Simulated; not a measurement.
# Cd2Sn2Ca, PBE: a self-consistent calculation at fixed positions

Program: an electronic-structure code (development build), plane waves with its own PAW datasets. The cell is a known structure type with other elements put in, then strained and with its atoms displaced. It was generated, and needn't be a real material.

## Input

Lengths are in Å, energies in eV and positions fractional. Keys for the starting density, mixing and convergence are left out.

```yaml
crystal:
  lattice:
    - [2.324429, 4.039519, 0.002159]
    - [-2.329059, 4.042192, 0.01378]
    - [-0.018991, 0.015037, 7.628161]
  atoms:
    - { symbol: Cd, position: [0.344205, 0.289448, 0.645728] }
    - { symbol: Cd, position: [0.612289, 0.704913, 0.367382] }
    - { symbol: Sn, position: [0.322882, 0.366606, 0.244435] }
    - { symbol: Sn, position: [0.661205, 0.712903, 0.759165] }
    - { symbol: Ca, position: [0.042141, 0.005725, 0.99852] }
kpoints:
  mp_grid: { grid: [5, 5, 3], shift: [0.0, 0.0, 0.5] }
magnetization:
  spin_polarized: false
scf:
  occupations: { method: methfessel_paxton, width: 0.1225 }
  lower_state_search: "off"
hamiltonian:
  pseudopotentials: { kind: paw }
  xc: pbe
basis:
  ecutwfc: 420
```

## Result

- Free energy: -30374.4929 eV per cell, -6074.8986 eV per atom (its zero depends on the PAW datasets)
- Energy extrapolated to zero smearing: -30374.4939 eV per cell
- Valence electrons: 78
- k-points at the start of the run: 38
- Spin: not polarised

Electrons near each atom are the smooth valence density's integral over a sphere (radii in Å: Cd 1.40, Sn 1.40, Ca 1.40). The spheres may overlap, only waves up to 11 Å⁻¹ are summed, and the values aren't ionic charges.

| Atom | Electrons |
|---|---|
| Cd 1 | 18.82 |
| Cd 2 | 18.77 |
| Sn 3 | 12.30 |
| Sn 4 | 12.38 |
| Ca 5 | 8.40 |

Long-wave Fourier components of the smooth valence density, as its integral over the cell times exp(-iG·r), in electrons:

| h k l | d, Å | Re | Im |
|---|---|---|---|
| 0 0 1 | 7.628 | -13.9 | 1.05 |
| 1 1 0 | 4.041 | -21.3 | -2.51 |
| 0 1 0 | 4.035 | -10.5 | 1.95 |
| 1 0 0 | 4.031 | -24.0 | -5.16 |
| 0 0 2 | 3.814 | -18.2 | 1.02 |
| 1 1 1 | 3.577 | 12.1 | -6.00 |
| 0 1 1 | 3.576 | 17.0 | 3.59 |
| 1 0 -1 | 3.567 | 17.6 | -1.53 |
| 1 1 -1 | 3.565 | 19.2 | 6.82 |
| 1 0 1 | 3.560 | 19.0 | 0.56 |
| 0 1 -1 | 3.557 | 4.85 | -5.07 |
| 0 1 2 | 2.780 | -12.1 | -0.18 |
| 1 1 2 | 2.779 | 37.7 | -1.78 |
| 1 0 -2 | 2.774 | 34.7 | 3.92 |

This state isn't known to be the ground state.
